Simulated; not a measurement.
# CSH2, HSE06: a self-consistent calculation at fixed positions

Program: an electronic-structure code (development build), plane waves with its own PAW datasets. The system is an isolated atom, molecule or cluster in a periodic box.

## Input

Lengths are in Å, energies in eV and positions fractional. Keys for the starting density, mixing and convergence are left out.

```yaml
crystal:
  lattice:
    - [12.806362, 0.0, 0.0]
    - [0.0, 11.544611, 0.0]
    - [0.0, 0.0, 12.512715]
  atoms:
    - { symbol: C, position: [0.505684633, 0.488867094, 0.498927126] }
    - { symbol: S, position: [0.413640803, 0.541150937, 0.423348092] }
    - { symbol: H, position: [0.586359197, 0.491108347, 0.469761311] }
    - { symbol: H, position: [0.482246698, 0.458849063, 0.576651908] }
kpoints:
  mp_grid: { grid: [1, 1, 1], shift: [0, 0, 0] }
magnetization:
  spin_polarized: false
scf:
  occupations: { method: fixed }
hamiltonian:
  pseudopotentials: { kind: paw }
  xc: hse06
basis:
  ecutwfc: 420
```

## Result

- Free energy: -1184.1836 eV per cell, -296.0459 eV per atom (its zero depends on the PAW datasets)
- Valence electrons: 12
- k-points at the start of the run: 1
- Spin: not polarised

Electrons near each atom are the smooth valence density's integral over a sphere (radii in Å: C 1.06, S 1.32, H 0.66). The spheres may overlap, only waves up to 11 Å⁻¹ are summed, and the values aren't ionic charges.

| Atom | Electrons |
|---|---|
| C 1 | 4.31 |
| S 2 | 5.58 |
| H 3 | 0.86 |
| H 4 | 0.89 |

Long-wave Fourier components of the smooth valence density, as its integral over the cell times exp(-iG·r), in electrons:

| h k l | d, Å | Re | Im |
|---|---|---|---|
| 1 0 0 | 12.806 | -10.6 | -2.53 |
| 0 0 1 | 12.513 | -10.7 | -2.49 |
| 0 1 0 | 11.545 | -11.2 | 0.94 |
| 1 0 1 | 8.950 | 8.30 | 4.08 |
| 1 0 -1 | 8.950 | 10.6 | 0.08 |
| 1 1 0 | 8.575 | 10.6 | 1.58 |
| 1 -1 0 | 8.575 | 9.15 | 2.98 |
| 0 1 1 | 8.485 | 10.8 | 1.53 |
| 0 1 -1 | 8.485 | 9.29 | -3.00 |
| 1 1 1 | 7.073 | -9.06 | -3.48 |
| 1 1 -1 | 7.073 | -9.94 | 0.80 |
| 1 -1 1 | 7.073 | -6.57 | -3.90 |
| 1 -1 -1 | 7.073 | -9.96 | -0.91 |
| 2 0 0 | 6.403 | 7.12 | 3.64 |

This state isn't known to be the ground state.
